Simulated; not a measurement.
# Cr3Al2B4, revPBE: a self-consistent calculation at fixed positions

Program: an electronic-structure code (development build), plane waves with its own PAW datasets. The cell is a crystal's, with a point defect. It was generated, and needn't be a real material.

## Input

Lengths are in Å, energies in eV and positions fractional. Keys for the starting density, mixing and convergence are left out.

```yaml
crystal:
  lattice:
    - [2.915904, 0.045624, 2.978838]
    - [1.446474, -5.526189, -0.073594]
    - [2.911439, -0.034608, -2.974419]
  atoms:
    - { symbol: Cr, position: [0.054418, 0.702394, 0.051196] }
    - { symbol: Cr, position: [0.56934, 0.701294, 0.583397] }
    - { symbol: Cr, position: [0.424572, 0.288157, 0.422468] }
    - { symbol: Al, position: [0.003506, 0.00441, 0.494365] }
    - { symbol: Al, position: [0.521021, 0.997896, 0.989045] }
    - { symbol: B, position: [0.400679, 0.39677, 0.903356] }
    - { symbol: B, position: [0.871924, 0.427167, 0.376331] }
    - { symbol: B, position: [0.104536, 0.583929, 0.593235] }
    - { symbol: B, position: [0.599563, 0.59075, 0.105148] }
kpoints:
  mp_grid: { grid: [5, 3, 5], shift: [0.5, 0.0, 0.0] }
magnetization:
  spin_polarized: false
scf:
  occupations: { method: fermi_dirac }
  lower_state_search: "off"
hamiltonian:
  pseudopotentials: { kind: paw }
  xc: revpbe
basis:
  ecutwfc: 420
```

## Result

- Free energy: -11850.7662 eV per cell, -1316.7518 eV per atom (its zero depends on the PAW datasets)
- Energy extrapolated to zero smearing: -11850.6507 eV per cell
- Valence electrons: 60
- k-points at the start of the run: 38
- Spin: not polarised

Electrons near each atom are the smooth valence density's integral over a sphere (radii in Å: Cr 1.40, Al 1.40, B 1.15). The spheres may overlap, only waves up to 11 Å⁻¹ are summed, and the values aren't ionic charges.

| Atom | Electrons |
|---|---|
| Cr 1 | 14.08 |
| Cr 2 | 14.06 |
| Cr 3 | 14.03 |
| Al 4 | 2.39 |
| Al 5 | 2.49 |
| B 6 | 3.15 |
| B 7 | 3.35 |
| B 8 | 3.30 |
| B 9 | 3.51 |

Long-wave Fourier components of the smooth valence density, as its integral over the cell times exp(-iG·r), in electrons:

| h k l | d, Å | Re | Im |
|---|---|---|---|
| 0 1 0 | 5.527 | -14.7 | 11.4 |
| 1 0 0 | 4.111 | -9.76 | -3.70 |
| 0 0 1 | 4.077 | -8.72 | -3.47 |
| 0 1 1 | 3.649 | -4.42 | 10.6 |
| 1 1 0 | 3.594 | -3.40 | 10.3 |
| 1 -1 0 | 3.066 | 7.08 | -8.21 |
| 0 1 -1 | 3.006 | 7.66 | 7.77 |
| 1 0 -1 | 2.976 | 21.5 | 0.65 |
| 1 0 1 | 2.820 | 15.5 | -5.48 |
| 1 1 1 | 2.815 | 12.2 | 8.64 |
| 0 2 0 | 2.764 | -19.6 | -5.98 |
| 1 -1 -1 | 2.650 | -3.07 | -8.08 |
| 1 1 -1 | 2.591 | -4.56 | 7.76 |
| 0 2 1 | 2.536 | 8.14 | -1.58 |

This state isn't known to be the ground state.
